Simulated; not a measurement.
# Lu4I4O4, r2SCAN: a self-consistent calculation at fixed positions

Program: an electronic-structure code (development build), plane waves with its own PAW datasets. The cell is a known structure type with other elements put in, at an estimated volume, with no exact symmetry. It was generated, and needn't be a real material.

## Input

Lengths are in Å, energies in eV and positions fractional. Keys for the starting density, mixing and convergence are left out.

```yaml
crystal:
  lattice:
    - [8.13371119, 0.000623, -0.04514067]
    - [0.0003115, 3.97056177, -0.04026817]
    - [-0.05375118, -0.09589842, 9.28531816]
  atoms:
    - { symbol: Lu, position: [0.362682, 0.743067, 0.399484] }
    - { symbol: Lu, position: [0.867644, 0.788497, 0.369824] }
    - { symbol: Lu, position: [0.134293, 0.265273, 0.60743] }
    - { symbol: Lu, position: [0.630212, 0.256874, 0.61577] }
    - { symbol: I, position: [0.129484, 0.321035, 0.171106] }
    - { symbol: I, position: [0.62934, 0.2619, 0.161496] }
    - { symbol: I, position: [0.356896, 0.792881, 0.820109] }
    - { symbol: I, position: [0.88265, 0.755964, 0.822015] }
    - { symbol: O, position: [0.378133, 0.191729, 0.505258] }
    - { symbol: O, position: [0.891336, 0.234857, 0.483365] }
    - { symbol: O, position: [0.130166, 0.746401, 0.458472] }
    - { symbol: O, position: [0.609195, 0.732715, 0.512643] }
kpoints:
  mp_grid: { grid: [3, 5, 2], shift: [0.0, 0.5, 0.0] }
magnetization:
  spin_polarized: false
scf:
  occupations: { method: fermi_dirac }
  lower_state_search: "off"
hamiltonian:
  pseudopotentials: { kind: paw }
  xc: r2scan
basis:
  ecutwfc: 500
```

## Result

- Free energy: -91383.5342 eV per cell, -7615.2945 eV per atom (its zero depends on the PAW datasets)
- Energy extrapolated to zero smearing: -91383.5342 eV per cell
- Valence electrons: 192
- k-points at the start of the run: 16
- Spin: not polarised

Electrons near each atom are the smooth valence density's integral over a sphere (radii in Å: Lu 1.40, I 1.40, O 0.95). The spheres may overlap, only waves up to 11 Å⁻¹ are summed, and the values aren't ionic charges.

| Atom | Electrons |
|---|---|
| Lu 1 | 23.23 |
| Lu 2 | 22.84 |
| Lu 3 | 22.76 |
| Lu 4 | 22.80 |
| I 5 | 15.14 |
| I 6 | 15.11 |
| I 7 | 15.12 |
| I 8 | 15.11 |
| O 9 | 5.81 |
| O 10 | 5.75 |
| O 11 | 5.79 |
| O 12 | 5.75 |

Long-wave Fourier components of the smooth valence density, as its integral over the cell times exp(-iG·r), in electrons:

| h k l | d, Å | Re | Im |
|---|---|---|---|
| 0 0 1 | 9.283 | -64.7 | -1.09 |
| 1 0 0 | 8.133 | 1.75 | -3.60 |
| 1 0 -1 | 6.152 | 0.05 | 8.02 |
| 1 0 1 | 6.083 | 3.86 | -0.02 |
| 0 0 2 | 4.642 | 2.81 | -0.14 |
| 2 0 0 | 4.067 | -9.57 | -0.47 |
| 1 0 -2 | 4.051 | -8.53 | -12.5 |
| 1 0 2 | 4.012 | -3.13 | 1.47 |
| 0 1 0 | 3.970 | 0.25 | 0.69 |
| 2 0 -1 | 3.741 | -3.86 | -1.84 |
| 2 0 1 | 3.709 | 9.92 | -0.63 |
| 0 1 -1 | 3.678 | -12.4 | -4.59 |
| 0 1 1 | 3.623 | 5.68 | 3.51 |
| 1 -1 0 | 3.568 | -4.79 | 2.51 |

This state isn't known to be the ground state.
